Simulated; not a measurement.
# Br2H2Sc2, PBE: a self-consistent calculation at fixed positions

Program: an electronic-structure code (development build), plane waves with its own PAW datasets. The cell is a known structure type with other elements put in, at an estimated volume. It was generated, and needn't be a real material.

## Input

Lengths are in Å, energies in eV and positions fractional. Keys for the starting density, mixing and convergence are left out.

```yaml
crystal:
  lattice:
    - [3.544136, 0.0, 0.0]
    - [0.0, 3.947213, 0.0]
    - [0.0, 0.0, 8.684407]
  atoms:
    - { symbol: Br, position: [0.25, 0.25, 0.16758] }
    - { symbol: Br, position: [0.75, 0.75, 0.83242] }
    - { symbol: H, position: [0.75, 0.75, 0.4679] }
    - { symbol: H, position: [0.25, 0.25, 0.5321] }
    - { symbol: Sc, position: [0.75, 0.25, 0.39341] }
    - { symbol: Sc, position: [0.25, 0.75, 0.60659] }
kpoints:
  mp_grid: { grid: [5, 5, 2], shift: [0.0, 0.5, 0.0] }
magnetization:
  spin_polarized: false
scf:
  occupations: { method: fermi_dirac, width: 0.0136 }
  lower_state_search: "off"
hamiltonian:
  pseudopotentials: { kind: paw }
  xc: pbe
basis:
  ecutwfc: 420
```

## Result

- Free energy: -9875.2692 eV per cell, -1645.8782 eV per atom (its zero depends on the PAW datasets)
- Energy extrapolated to zero smearing: -9875.2674 eV per cell
- Valence electrons: 38
- k-points at the start of the run: 18
- Spin: not polarised

Electrons near each atom are the smooth valence density's integral over a sphere (radii in Å: Br 1.40, H 0.66, Sc 1.40). The spheres may overlap, only waves up to 11 Å⁻¹ are summed, and the values aren't ionic charges.

| Atom | Electrons |
|---|---|
| Br 1 | 6.11 |
| Br 2 | 6.11 |
| H 3 | 0.69 |
| H 4 | 0.69 |
| Sc 5 | 9.58 |
| Sc 6 | 9.58 |

Long-wave Fourier components of the smooth valence density, as its integral over the cell times exp(-iG·r), in electrons:

| h k l | d, Å | Re | Im |
|---|---|---|---|
| 0 0 1 | 8.684 | -11.4 | 0.00 |
| 0 0 2 | 4.342 | 0.63 | 0.00 |
| 0 1 1 | 3.593 | -15.3 | 0.00 |
| 0 1 -1 | 3.593 | 15.3 | 0.00 |
| 1 0 1 | 3.281 | 2.68 | 0.00 |
| 1 0 -1 | 3.281 | -2.68 | 0.00 |
| 0 1 2 | 2.921 | 6.91 | 0.00 |
| 0 1 -2 | 2.921 | -6.91 | 0.00 |
| 0 0 3 | 2.895 | -1.43 | 0.00 |
| 1 0 2 | 2.746 | -15.8 | 0.00 |
| 1 0 -2 | 2.746 | 15.8 | 0.00 |
| 1 1 0 | 2.637 | 5.72 | 0.00 |
| 1 -1 0 | 2.637 | -5.72 | 0.00 |
| 1 1 1 | 2.523 | -9.10 | 0.00 |

This state isn't known to be the ground state.
